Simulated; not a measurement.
# NaFeZr2F11, r2SCAN: a self-consistent calculation at fixed positions

Program: an electronic-structure code (development build), plane waves with its own PAW datasets. The cell is strained, with displaced atoms. It was generated, and needn't be a real material.

## Input

Lengths are in Å, energies in eV and positions fractional. Keys for the starting density, mixing and convergence are left out.

```yaml
crystal:
  lattice:
    - [4.612769, 3.433143, 0.000304]
    - [4.602548, -3.419382, 0.003863]
    - [3.479286, 0.008877, -7.070099]
  atoms:
    - { symbol: Na, position: [0.021801, 0.999156, 0.970613] }
    - { symbol: Fe, position: [0.004858, 0.98637, 0.499024] }
    - { symbol: Zr, position: [0.468078, 0.493485, 0.776556] }
    - { symbol: Zr, position: [0.507358, 0.489469, 0.220275] }
    - { symbol: F, position: [0.535573, 0.494589, 0.477692] }
    - { symbol: F, position: [0.337456, 0.6658, 0.999358] }
    - { symbol: F, position: [0.651376, 0.347689, 0.016456] }
    - { symbol: F, position: [0.23206, 0.252895, 0.376197] }
    - { symbol: F, position: [0.774256, 0.763475, 0.618126] }
    - { symbol: F, position: [0.237104, 0.276191, 0.908677] }
    - { symbol: F, position: [0.762231, 0.710887, 0.096165] }
    - { symbol: F, position: [0.263005, 0.802376, 0.676464] }
    - { symbol: F, position: [0.195629, 0.771162, 0.306393] }
    - { symbol: F, position: [0.778775, 0.179983, 0.309291] }
    - { symbol: F, position: [0.804961, 0.22543, 0.69034] }
kpoints:
  mp_grid: { grid: [4, 4, 3], shift: [0.5, 0.0, 0.5] }
magnetization:
  spin_polarized: false
scf:
  occupations: { method: gaussian, width: 0.016 }
  lower_state_search: "off"
hamiltonian:
  pseudopotentials: { kind: paw }
  xc: r2scan
basis:
  ecutwfc: 500
```

## Result

- Free energy: -23289.7124 eV per cell, -1552.6475 eV per atom (its zero depends on the PAW datasets)
- Energy extrapolated to zero smearing: -23289.7124 eV per cell
- Valence electrons: 126
- k-points at the start of the run: 24
- Spin: not polarised

Electrons near each atom are the smooth valence density's integral over a sphere (radii in Å: Na 1.40, Fe 1.40, Zr 1.40, F 0.96). The spheres may overlap, only waves up to 11 Å⁻¹ are summed, and the values aren't ionic charges.

| Atom | Electrons |
|---|---|
| Na 1 | 8.35 |
| Fe 2 | 15.44 |
| Zr 3 | 10.33 |
| Zr 4 | 10.47 |
| F 5 | 6.77 |
| F 6 | 6.82 |
| F 7 | 6.86 |
| F 8 | 6.74 |
| F 9 | 6.74 |
| F 10 | 6.80 |
| F 11 | 6.76 |
| F 12 | 6.79 |
| F 13 | 6.74 |
| F 14 | 6.74 |
| F 15 | 6.72 |

Long-wave Fourier components of the smooth valence density, as its integral over the cell times exp(-iG·r), in electrons:

| h k l | d, Å | Re | Im |
|---|---|---|---|
| 0 0 1 | 7.072 | -5.37 | -0.99 |
| 1 0 0 | 5.282 | -1.47 | -1.56 |
| 0 1 0 | 5.271 | -4.95 | 0.62 |
| 1 0 1 | 4.956 | -10.5 | -1.02 |
| 0 1 1 | 4.942 | -16.3 | 1.30 |
| 1 1 1 | 4.550 | -5.23 | -1.47 |
| 1 1 0 | 4.135 | 53.0 | 0.02 |
| 1 0 -1 | 3.754 | -12.0 | -3.38 |
| 0 1 -1 | 3.752 | -11.6 | -3.98 |
| 1 1 2 | 3.578 | -1.54 | -0.71 |
| 0 0 2 | 3.536 | 12.0 | 1.93 |
| 1 -1 0 | 3.426 | 34.9 | -1.86 |
| 1 0 2 | 3.419 | 38.5 | 2.91 |
| 0 1 2 | 3.412 | 35.1 | 4.29 |

This state isn't known to be the ground state.
